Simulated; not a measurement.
# RbHgN3O6, a composed functional: a self-consistent calculation at fixed positions

Program: an electronic-structure code (development build), plane waves with its own PAW datasets. The cell is strained, with displaced atoms. It was generated, and needn't be a real material.

## Input

Lengths are in Å, energies in eV and positions fractional. Keys for the starting density, mixing and convergence are left out.

```yaml
crystal:
  lattice:
    - [5.412014, 0.041941, -0.041316]
    - [0.041941, 5.487664, 0.041785]
    - [-0.041316, 0.041785, 5.538123]
  atoms:
    - { symbol: Rb, position: [0.998036, 0.992781, 0.005718] }
    - { symbol: Hg, position: [0.502418, 0.501371, 0.494627] }
    - { symbol: "N", position: [0.999602, 0.503642, 0.49663] }
    - { symbol: "N", position: [0.502463, 0.99888, 0.497074] }
    - { symbol: "N", position: [0.495281, 0.502521, 0.003215] }
    - { symbol: O, position: [0.996051, 0.244727, 0.497206] }
    - { symbol: O, position: [0.005287, 0.757012, 0.497672] }
    - { symbol: O, position: [0.510741, 0.001787, 0.24844] }
    - { symbol: O, position: [0.497671, 0.991827, 0.759917] }
    - { symbol: O, position: [0.24056, 0.503167, 0.997014] }
    - { symbol: O, position: [0.766629, 0.496743, 0.995521] }
kpoints:
  mp_grid: { grid: [4, 4, 3], shift: [0.5, 0.5, 0.5] }
magnetization:
  spin_polarized: false
scf:
  occupations: { method: fermi_dirac }
  lower_state_search: "off"
hamiltonian:
  pseudopotentials: { kind: paw }
  xc: { exchange: rpw86, correlation: lyp }
basis:
  ecutwfc: 420
```

## Result

- Free energy: -21771.4512 eV per cell, -1979.2228 eV per atom (its zero depends on the PAW datasets)
- Energy extrapolated to zero smearing: -21771.1823 eV per cell
- Valence electrons: 80
- k-points at the start of the run: 24
- Spin: not polarised

Electrons near each atom are the smooth valence density's integral over a sphere (radii in Å: Rb 1.40, Hg 1.40, N 1.02, O 0.95). The spheres may overlap, only waves up to 11 Å⁻¹ are summed, and the values aren't ionic charges.

| Atom | Electrons |
|---|---|
| Rb 1 | 7.44 |
| Hg 2 | 18.46 |
| N 3 | 5.03 |
| N 4 | 5.00 |
| N 5 | 4.97 |
| O 6 | 5.51 |
| O 7 | 5.56 |
| O 8 | 5.58 |
| O 9 | 5.47 |
| O 10 | 5.58 |
| O 11 | 5.46 |

Long-wave Fourier components of the smooth valence density, as its integral over the cell times exp(-iG·r), in electrons:

| h k l | d, Å | Re | Im |
|---|---|---|---|
| 0 0 1 | 5.537 | -14.1 | -0.99 |
| 0 1 0 | 5.487 | -14.1 | 0.85 |
| 1 0 0 | 5.411 | -13.6 | 0.54 |
| 0 1 1 | 3.928 | 6.50 | 0.28 |
| 1 0 -1 | 3.900 | 6.90 | -0.51 |
| 1 1 0 | 3.883 | 6.86 | 0.14 |
| 0 1 -1 | 3.868 | 7.01 | -0.08 |
| 1 0 1 | 3.841 | 7.54 | -0.03 |
| 1 -1 0 | 3.823 | 5.79 | 0.34 |
| 1 1 -1 | 3.179 | -1.13 | 1.10 |
| 1 1 1 | 3.179 | 0.23 | -0.09 |
| 1 -1 -1 | 3.178 | -0.44 | 0.73 |
| 1 -1 1 | 3.115 | -0.20 | -0.45 |
| 0 0 2 | 2.769 | 31.8 | 1.66 |

This state isn't known to be the ground state.
